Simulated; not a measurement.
# Rh2ErSi2, LDA: a self-consistent calculation at fixed positions

Program: an electronic-structure code (development build), plane waves with its own PAW datasets. The cell is disordered. It was generated, and needn't be a real material.

## Input

Lengths are in Å, energies in eV and positions fractional. Keys for the starting density, mixing and convergence are left out.

```yaml
crystal:
  lattice:
    - [4.15924, 0.027951, 0.28047]
    - [-0.602667, 5.208917, 0.457904]
    - [-0.603123, -0.958594, 3.650552]
  atoms:
    - { symbol: Rh, position: [0.422521, 0.340139, 0.874031] }
    - { symbol: Rh, position: [0.799166, 0.593793, 0.529998] }
    - { symbol: Er, position: [0.967544, 0.098626, 0.262199] }
    - { symbol: Si, position: [0.291522, 0.694018, 0.305537] }
    - { symbol: Si, position: [0.425476, 0.882862, 0.860435] }
kpoints:
  mp_grid: { grid: [5, 4, 5], shift: [0.0, 0.0, 0.5] }
magnetization:
  spin_polarized: false
scf:
  occupations: { method: fermi_dirac, width: 0.0489 }
  lower_state_search: "off"
hamiltonian:
  pseudopotentials: { kind: paw }
  xc: lda
basis:
  ecutwfc: 420
```

## Result

- Free energy: -25637.7405 eV per cell, -5127.5481 eV per atom (its zero depends on the PAW datasets)
- Energy extrapolated to zero smearing: -25637.6379 eV per cell
- Valence electrons: 64
- k-points at the start of the run: 51
- Spin: not polarised

Electrons near each atom are the smooth valence density's integral over a sphere (radii in Å: Rh 1.40, Er 1.40, Si 1.40). The spheres may overlap, only waves up to 11 Å⁻¹ are summed, and the values aren't ionic charges.

| Atom | Electrons |
|---|---|
| Rh 1 | 16.40 |
| Rh 2 | 16.48 |
| Er 3 | 20.25 |
| Si 4 | 4.19 |
| Si 5 | 3.95 |

Long-wave Fourier components of the smooth valence density, as the integral over the cell of the density times exp(-iG·r), in electrons:

| h k l | d, Å | Re | Im |
|---|---|---|---|
| 0 1 0 | 5.170 | -3.45 | -10.8 |
| 1 0 0 | 4.121 | 6.89 | 6.95 |
| 0 0 1 | 3.757 | -4.19 | -5.60 |
| 1 -1 0 | 3.425 | 21.6 | -4.53 |
| 0 1 -1 | 3.298 | 7.58 | 5.09 |
| 1 1 0 | 3.053 | 6.48 | -2.88 |
| 1 0 -1 | 2.945 | -15.2 | 6.99 |
| 0 1 1 | 2.834 | 1.52 | -27.0 |
| 1 0 1 | 2.634 | -6.32 | -30.8 |
| 1 1 -1 | 2.604 | 16.7 | 26.0 |
| 0 2 0 | 2.585 | 3.32 | -12.3 |
| 1 -1 1 | 2.546 | 16.6 | 2.10 |
| 1 -1 -1 | 2.516 | -12.1 | 7.24 |
| 1 -2 0 | 2.316 | -5.06 | 25.7 |

This state isn't known to be the ground state. Spin polarisation was switched off, and a magnetic state may lie much lower.
